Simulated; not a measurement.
# Nb4O5FK, r2SCAN +U: a self-consistent calculation at fixed positions

Program: an electronic-structure code (development build), plane waves with its own PAW datasets. The cell is strained, with displaced atoms. It was generated, and needn't be a real material.

## Input

Lengths are in Å, energies in eV and positions fractional. Keys for the starting density, mixing and convergence are left out.

```yaml
crystal:
  lattice:
    - [4.10945, 0.002032, 0.028506]
    - [0.002032, 4.073599, 0.027635]
    - [0.057471, 0.055715, 8.350957]
  atoms:
    - { symbol: Nb, position: [0.498819, 0.001495, 0.997484] }
    - { symbol: Nb, position: [0.013602, 0.483464, 0.005075] }
    - { symbol: O, position: [0.00813, 0.016727, 0.000569] }
    - { symbol: Nb, position: [0.493598, 0.52861, 0.22198] }
    - { symbol: Nb, position: [0.500638, 0.503047, 0.763093] }
    - { symbol: F, position: [0.535939, 0.486132, 0.488008] }
    - { symbol: O, position: [0.993603, 0.517429, 0.253267] }
    - { symbol: O, position: [0.490308, 0.995094, 0.254797] }
    - { symbol: O, position: [0.974746, 0.511278, 0.765726] }
    - { symbol: O, position: [0.481436, 0.994652, 0.736162] }
    - { symbol: K, position: [0.008663, 0.007364, 0.496062] }
kpoints:
  mp_grid: { grid: [5, 5, 2], shift: [0.0, 0.5, 0.0] }
magnetization:
  spin_polarized: false
scf:
  occupations: { method: fermi_dirac, width: 0.0286 }
  lower_state_search: "off"
hamiltonian:
  pseudopotentials: { kind: paw }
  xc: r2scan
  hubbard:
    projectors: all-electron-ortho-atomic
    sites:
      - { species: Nb, l: d, u_eff: 1.35 }
      - { species: O, l: p, u_eff: 4.31 }
basis:
  ecutwfc: 500
```

## Result

- Free energy: -23445.6622 eV per cell, -2131.4238 eV per atom (its zero depends on the PAW datasets)
- Energy extrapolated to zero smearing: -23445.6583 eV per cell
- Valence electrons: 98
- k-points at the start of the run: 26
- Spin: not polarised

Electrons near each atom are the smooth valence density's integral over a sphere (radii in Å: Nb 1.40, O 0.95, F 0.96, K 1.40). The spheres may overlap, only waves up to 11 Å⁻¹ are summed, and the values aren't ionic charges.

| Atom | Electrons |
|---|---|
| Nb 1 | 11.88 |
| Nb 2 | 12.14 |
| O 3 | 6.01 |
| Nb 4 | 11.76 |
| Nb 5 | 11.64 |
| F 6 | 6.74 |
| O 7 | 5.86 |
| O 8 | 5.87 |
| O 9 | 5.91 |
| O 10 | 5.85 |
| K 11 | 7.85 |

Eigenvalues of the Hubbard occupation matrices (for one spin):

- Nb 1 4d: 0.18 0.25 0.42 0.47 0.61
- Nb 2 4d: 0.19 0.28 0.43 0.47 0.55
- O 3 2p: 0.82 0.82 0.86
- Nb 4 4d: 0.20 0.29 0.30 0.43 0.49
- Nb 5 4d: 0.19 0.29 0.32 0.45 0.46
- O 7 2p: 0.82 0.85 0.86
- O 8 2p: 0.82 0.84 0.86
- O 9 2p: 0.82 0.84 0.86
- O 10 2p: 0.82 0.85 0.87

Long-wave Fourier components of the smooth valence density, as the integral over the cell of the density times exp(-iG·r), in electrons:

| h k l | d, Å | Re | Im |
|---|---|---|---|
| 0 0 1 | 8.350 | 17.2 | -0.86 |
| 0 0 2 | 4.175 | -1.91 | 0.00 |
| 1 0 0 | 4.109 | -12.3 | -0.28 |
| 0 1 0 | 4.073 | -12.1 | 0.65 |
| 1 0 1 | 3.707 | 2.71 | -2.30 |
| 0 1 1 | 3.680 | 2.92 | 0.09 |
| 1 0 -1 | 3.667 | 3.90 | -1.74 |
| 0 1 -1 | 3.642 | 0.16 | -0.85 |
| 1 0 2 | 2.949 | 15.8 | 1.74 |
| 0 1 2 | 2.935 | 16.4 | -4.67 |
| 1 0 -2 | 2.909 | 16.5 | -1.31 |
| 0 1 -2 | 2.896 | 15.4 | -3.79 |
| 1 1 0 | 2.894 | -3.10 | -4.26 |
| 1 -1 0 | 2.892 | -3.13 | -1.01 |

This state isn't known to be the ground state.
